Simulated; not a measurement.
# Li2Cr2F6, PBE: a self-consistent calculation at fixed positions

Program: an electronic-structure code (development build), plane waves with its own PAW datasets. The cell is a known structure type with other elements put in, at an estimated volume. It was generated, and needn't be a real material.

## Input

Lengths are in Å, energies in eV and positions fractional. Keys for the starting density, mixing and convergence are left out.

```yaml
crystal:
  lattice:
    - [2.94462122, 0.0, 0.0]
    - [1.4723111, -4.79019224, 0.0]
    - [0.0, 0.0, -6.9996864]
  atoms:
    - { symbol: Li, position: [0.7457, 0.5086, 0.75] }
    - { symbol: Li, position: [0.2543, 0.4914, 0.25] }
    - { symbol: Cr, position: [0.0, 0.0, 0.0], spin: 3.0 }
    - { symbol: Cr, position: [0.0, 0.0, 0.5], spin: 3.0 }
    - { symbol: F, position: [0.0842, 0.8316, 0.75] }
    - { symbol: F, position: [0.9158, 0.1684, 0.25] }
    - { symbol: F, position: [0.6278, 0.7444, 0.0563] }
    - { symbol: F, position: [0.3722, 0.2556, 0.5563] }
    - { symbol: F, position: [0.3722, 0.2556, 0.9437] }
    - { symbol: F, position: [0.6278, 0.7444, 0.4437] }
kpoints:
  mp_grid: { grid: [6, 4, 3], shift: [0.0, 0.5, 0.5] }
magnetization:
  spin_polarized: true
scf:
  occupations: { method: fermi_dirac, width: 0.0843 }
hamiltonian:
  pseudopotentials: { kind: paw }
  xc: pbe
basis:
  ecutwfc: 420
```

## Result

- Free energy: -12020.2456 eV per cell, -1202.0246 eV per atom (its zero depends on the PAW datasets)
- Energy extrapolated to zero smearing: -12020.1892 eV per cell
- Valence electrons: 76
- k-points at the start of the run: 24
- Spin: collinear
- Total spin moment of the cell: about 8.0 μB

Electrons near each atom are the smooth valence density's integral over a sphere (radii in Å: Li 1.40, Cr 1.40, F 0.96). The spheres may overlap, only waves up to 11 Å⁻¹ are summed, and the values aren't ionic charges. The spin moments are the program's own, from other spheres that don't overlap.

| Atom | Electrons | Spin moment, μB |
|---|---|---|
| Li 1 | 2.70 | 0.01 |
| Li 2 | 2.70 | 0.01 |
| Cr 3 | 14.29 | 2.98 |
| Cr 4 | 14.29 | 2.98 |
| F 5 | 6.81 | 0.04 |
| F 6 | 6.81 | 0.04 |
| F 7 | 6.79 | 0.06 |
| F 8 | 6.79 | 0.06 |
| F 9 | 6.79 | 0.06 |
| F 10 | 6.79 | 0.06 |

Long-wave Fourier components of the smooth valence density, as its integral over the cell times exp(-iG·r), in electrons:

| h k l | d, Å | Re | Im |
|---|---|---|---|
| 0 1 0 | 4.790 | 24.1 | 0.00 |
| 0 1 1 | 3.953 | -2.41 | 0.00 |
| 0 1 -1 | 3.953 | 2.41 | 0.00 |
| 0 0 2 | 3.500 | 22.7 | 0.00 |
| 0 1 2 | 2.826 | 15.9 | 0.00 |
| 0 1 -2 | 2.826 | 15.9 | 0.00 |
| 1 0 0 | 2.815 | 12.4 | 0.00 |
| 1 1 0 | 2.815 | 12.4 | 0.00 |
| 1 1 1 | 2.611 | -6.76 | 0.00 |
| 1 1 -1 | 2.611 | 6.76 | 0.00 |
| 1 0 1 | 2.611 | 6.76 | 0.00 |
| 1 0 -1 | 2.611 | -6.76 | 0.00 |
| 0 2 0 | 2.395 | -4.52 | 0.00 |
| 0 2 1 | 2.266 | -7.77 | 0.00 |

This state isn't known to be the ground state.
